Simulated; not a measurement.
# AsP, PBE: a self-consistent calculation at fixed positions

Program: an electronic-structure code (development build), plane waves with its own PAW datasets. The cell is a known structure type with other elements put in, at an estimated volume. It was generated, and needn't be a real material.

## Input

Lengths are in Å, energies in eV and positions fractional. Keys for the starting density, mixing and convergence are left out.

```yaml
crystal:
  lattice:
    - [1.859789, 3.221245, 0.0]
    - [-1.859789, 3.221245, 0.0]
    - [0.0, -2.147496, 3.337808]
  atoms:
    - { symbol: As, position: [0.0, 0.0, 0.0] }
    - { symbol: P, position: [0.5, 0.5, 0.5] }
kpoints:
  mp_grid: { grid: [6, 6, 5], shift: [0.0, 0.0, 0.0] }
magnetization:
  spin_polarized: false
scf:
  occupations: { method: fermi_dirac }
  lower_state_search: "off"
hamiltonian:
  pseudopotentials: { kind: paw }
  xc: pbe
basis:
  ecutwfc: 420
```

## Result

- Free energy: -5611.3128 eV per cell, -2805.6564 eV per atom (its zero depends on the PAW datasets)
- Energy extrapolated to zero smearing: -5611.2990 eV per cell
- Valence electrons: 20
- k-points at the start of the run: 55
- Spin: not polarised

Electrons near each atom are the smooth valence density's integral over a sphere (radii in Å: As 1.40, P 1.39). The spheres may overlap, only waves up to 11 Å⁻¹ are summed, and the values aren't ionic charges.

| Atom | Electrons |
|---|---|
| As 1 | 13.80 |
| P 2 | 4.25 |

Long-wave Fourier components of the smooth valence density, as its integral over the cell times exp(-iG·r), in electrons:

| h k l | d, Å | Re | Im |
|---|---|---|---|
| 0 0 1 | 3.338 | 8.50 | 0.00 |
| 0 1 0 | 3.067 | 8.31 | 0.00 |
| 1 0 0 | 3.067 | 8.31 | 0.00 |
| 1 1 -1 | 3.067 | 8.31 | 0.00 |
| 0 1 -1 | 2.709 | 10.6 | 0.00 |
| 1 0 -1 | 2.709 | 10.6 | 0.00 |
| 1 1 0 | 2.709 | 10.6 | 0.00 |
| 0 1 1 | 1.977 | 7.30 | 0.00 |
| 1 0 1 | 1.977 | 7.30 | 0.00 |
| 1 1 -2 | 1.977 | 7.31 | 0.00 |
| 1 2 -1 | 1.860 | 6.72 | 0.00 |
| 1 -1 0 | 1.860 | 6.71 | 0.00 |
| 2 1 -1 | 1.860 | 6.72 | 0.00 |
| 0 1 -2 | 1.701 | 6.03 | 0.00 |

This state isn't known to be the ground state.
